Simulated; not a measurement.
# Si2Ni2Cd2, PBE: a self-consistent calculation at fixed positions

Program: an electronic-structure code (development build), plane waves with its own PAW datasets. The cell is a known structure type with other elements put in, then strained and with its atoms displaced. It was generated, and needn't be a real material.

## Input

Lengths are in Å, energies in eV and positions fractional. Keys for the starting density, mixing and convergence are left out.

```yaml
crystal:
  lattice:
    - [1.935261, 3.417021, -0.031861]
    - [-2.051167, 3.483939, -0.029574]
    - [-0.003899, -0.060461, 6.80406]
  atoms:
    - { symbol: Si, position: [0.336681, 0.324125, 0.749634] }
    - { symbol: Si, position: [0.649555, 0.700697, 0.249353] }
    - { symbol: Ni, position: [0.32736, 0.319258, 0.235631] }
    - { symbol: Ni, position: [0.685432, 0.667472, 0.757313] }
    - { symbol: Cd, position: [0.997635, 0.007758, 0.007932] }
    - { symbol: Cd, position: [0.98998, 0.024596, 0.498175] }
kpoints:
  mp_grid: { grid: [5, 5, 3], shift: [0.0, 0.0, 0.0] }
magnetization:
  spin_polarized: false
scf:
  occupations: { method: fermi_dirac }
  lower_state_search: "off"
hamiltonian:
  pseudopotentials: { kind: paw }
  xc: pbe
basis:
  ecutwfc: 420
```

## Result

- Free energy: -29459.6273 eV per cell, -4909.9379 eV per atom (its zero depends on the PAW datasets)
- Energy extrapolated to zero smearing: -29459.5859 eV per cell
- Valence electrons: 84
- k-points at the start of the run: 38
- Spin: not polarised

Electrons near each atom are the smooth valence density's integral over a sphere (radii in Å: Si 1.40, Ni 1.38, Cd 1.40). The spheres may overlap, only waves up to 11 Å⁻¹ are summed, and the values aren't ionic charges.

| Atom | Electrons |
|---|---|
| Si 1 | 3.49 |
| Si 2 | 3.54 |
| Ni 3 | 17.89 |
| Ni 4 | 17.84 |
| Cd 5 | 18.84 |
| Cd 6 | 18.78 |

Long-wave Fourier components of the smooth valence density, as its integral over the cell times exp(-iG·r), in electrons:

| h k l | d, Å | Re | Im |
|---|---|---|---|
| 0 0 1 | 6.803 | 2.29 | -1.07 |
| 0 1 0 | 3.502 | 14.8 | -3.47 |
| 1 1 0 | 3.449 | 9.98 | -1.81 |
| 0 0 2 | 3.402 | -2.53 | -2.41 |
| 1 0 0 | 3.401 | 15.0 | 1.57 |
| 0 1 -1 | 3.123 | 21.8 | 2.97 |
| 0 1 1 | 3.104 | -23.2 | -1.20 |
| 1 1 -1 | 3.098 | -21.2 | 2.03 |
| 1 0 -1 | 3.055 | 22.1 | -1.41 |
| 1 1 1 | 3.054 | 18.9 | 0.51 |
| 1 0 1 | 3.030 | -23.6 | -0.91 |
| 0 1 -2 | 2.449 | 37.0 | -1.49 |
| 1 1 -2 | 2.444 | 35.2 | -1.09 |
| 0 1 2 | 2.431 | 30.9 | -2.51 |

This state isn't known to be the ground state.
